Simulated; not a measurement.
# Se6Si2Bi2, a composed functional: a self-consistent calculation at fixed positions

Program: an electronic-structure code (development build), plane waves with its own PAW datasets. The cell is a known structure type with other elements put in, at an estimated volume, with no exact symmetry. It was generated, and needn't be a real material.

## Input

Lengths are in Å, energies in eV and positions fractional. Keys for the starting density, mixing and convergence are left out.

```yaml
crystal:
  lattice:
    - [-2.63064896, -0.00661093, 6.54908204]
    - [6.11067875, 0.13386925, 0.18228697]
    - [1.8714596, 6.62070908, 3.41765145]
  atoms:
    - { symbol: Se, position: [0.082691, 0.099622, 0.861756] }
    - { symbol: Se, position: [0.93945, 0.46261, 0.13502] }
    - { symbol: Si, position: [0.722182, 0.800487, 0.051881] }
    - { symbol: Si, position: [0.773644, 0.355659, 0.946484] }
    - { symbol: Se, position: [0.518017, 0.964056, 0.10307] }
    - { symbol: Se, position: [0.625187, 0.562262, 0.895601] }
    - { symbol: Se, position: [0.697376, 0.576678, 0.330908] }
    - { symbol: Se, position: [0.030095, 0.41692, 0.665597] }
    - { symbol: Bi, position: [0.111246, 0.089846, 0.348747] }
    - { symbol: Bi, position: [0.471208, 0.937382, 0.646274] }
kpoints:
  mp_grid: { grid: [3, 4, 3], shift: [0.5, 0.5, 0.5] }
magnetization:
  spin_polarized: false
scf:
  occupations: { method: fermi_dirac }
  lower_state_search: "off"
hamiltonian:
  pseudopotentials: { kind: paw }
  xc: { exchange: { slater: 0.87, pbe: 0.13 }, correlation: pbesol }
basis:
  ecutwfc: 420
```

## Result

- Free energy: -57520.4697 eV per cell, -5752.0470 eV per atom (its zero depends on the PAW datasets)
- Energy extrapolated to zero smearing: -57520.3575 eV per cell
- Valence electrons: 134
- k-points at the start of the run: 18
- Spin: not polarised

Electrons near each atom are the smooth valence density's integral over a sphere (radii in Å: Se 1.40, Si 1.40, Bi 1.40). The spheres may overlap, only waves up to 11 Å⁻¹ are summed, and the values aren't ionic charges.

| Atom | Electrons |
|---|---|
| Se 1 | 15.11 |
| Se 2 | 15.12 |
| Si 3 | 4.56 |
| Si 4 | 4.80 |
| Se 5 | 15.47 |
| Se 6 | 15.50 |
| Se 7 | 15.17 |
| Se 8 | 15.12 |
| Bi 9 | 12.61 |
| Bi 10 | 12.60 |

Long-wave Fourier components of the smooth valence density, as its integral over the cell times exp(-iG·r), in electrons:

| h k l | d, Å | Re | Im |
|---|---|---|---|
| 0 0 1 | 6.552 | 18.1 | -0.08 |
| 1 0 1 | 5.946 | 7.98 | 15.2 |
| 1 0 0 | 5.878 | 7.98 | 16.0 |
| 1 -1 0 | 5.343 | -0.47 | -0.90 |
| 0 1 1 | 5.341 | 4.46 | 3.81 |
| 0 1 0 | 5.169 | -5.66 | -4.76 |
| 1 -1 -1 | 4.203 | 14.1 | -1.00 |
| 1 -1 1 | 4.081 | -13.7 | -1.60 |
| 1 1 1 | 3.743 | -0.51 | -1.11 |
| 1 0 2 | 3.671 | -16.6 | 7.87 |
| 1 0 -1 | 3.623 | -16.7 | 7.68 |
| 0 1 2 | 3.552 | 7.79 | 1.67 |
| 0 1 -1 | 3.402 | -6.49 | -1.90 |
| 2 -1 0 | 3.324 | 18.3 | 7.85 |

This state isn't known to be the ground state.
